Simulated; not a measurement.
# O6WBa2Ni, PBE: a self-consistent calculation at fixed positions

Program: an electronic-structure code (development build), plane waves with its own PAW datasets. The cell is disordered. It was generated, and needn't be a real material.

## Input

Lengths are in Å, energies in eV and positions fractional. Keys for the starting density, mixing and convergence are left out.

```yaml
crystal:
  lattice:
    - [4.968883, 0.504297, -1.167336]
    - [1.106723, 5.115385, -0.265329]
    - [0.464735, 0.075789, 5.207334]
  atoms:
    - { symbol: O, position: [0.01363, 0.081148, 0.061421] }
    - { symbol: O, position: [0.307228, 0.857606, 0.030698] }
    - { symbol: O, position: [0.741002, 0.323033, 0.649783] }
    - { symbol: O, position: [0.451036, 0.548283, 0.550709] }
    - { symbol: O, position: [0.166024, 0.340472, 0.889445] }
    - { symbol: O, position: [0.728019, 0.318581, 0.945952] }
    - { symbol: W, position: [0.139177, 0.940786, 0.485034] }
    - { symbol: Ba, position: [0.936565, 0.501103, 0.317798] }
    - { symbol: Ba, position: [0.685632, 0.890817, 0.789756] }
    - { symbol: Ni, position: [0.42131, 0.462627, 0.135135] }
kpoints:
  mp_grid: { grid: [4, 4, 4], shift: [0.5, 0.0, 0.0] }
magnetization:
  spin_polarized: false
scf:
  occupations: { method: fermi_dirac }
  lower_state_search: "off"
hamiltonian:
  pseudopotentials: { kind: paw }
  xc: pbe
basis:
  ecutwfc: 420
```

## Result

- Free energy: -31509.4183 eV per cell, -3150.9418 eV per atom (its zero depends on the PAW datasets)
- Energy extrapolated to zero smearing: -31509.2783 eV per cell
- Valence electrons: 88
- k-points at the start of the run: 32
- Spin: not polarised

Electrons near each atom are the smooth valence density's integral over a sphere (radii in Å: O 0.95, W 1.40, Ba 1.40, Ni 1.38). The spheres may overlap, only waves up to 11 Å⁻¹ are summed, and the values aren't ionic charges.

| Atom | Electrons |
|---|---|
| O 1 | 5.60 |
| O 2 | 5.56 |
| O 3 | 5.62 |
| O 4 | 5.61 |
| O 5 | 5.48 |
| O 6 | 5.71 |
| W 7 | 12.25 |
| Ba 8 | 7.72 |
| Ba 9 | 7.61 |
| Ni 10 | 17.92 |

Long-wave Fourier components of the smooth valence density, as its integral over the cell times exp(-iG·r), in electrons:

| h k l | d, Å | Re | Im |
|---|---|---|---|
| 0 0 1 | 5.176 | 9.86 | -4.48 |
| 0 1 0 | 4.977 | -11.7 | -6.65 |
| 1 0 0 | 4.824 | -3.87 | -8.68 |
| 1 1 0 | 4.178 | 26.0 | -4.31 |
| 1 0 -1 | 3.806 | 3.71 | -3.95 |
| 0 1 1 | 3.638 | -4.42 | 0.66 |
| 0 1 -1 | 3.539 | -8.05 | -18.9 |
| 1 1 -1 | 3.420 | -3.38 | 12.4 |
| 1 0 1 | 3.305 | -18.1 | -0.61 |
| 1 1 1 | 3.105 | 3.86 | -2.65 |
| 1 -1 0 | 3.023 | 11.2 | 1.00 |
| 1 -1 -1 | 2.739 | 6.32 | 18.4 |
| 0 0 2 | 2.588 | 13.0 | -12.1 |
| 1 2 0 | 2.562 | -2.75 | -15.4 |

This state isn't known to be the ground state.
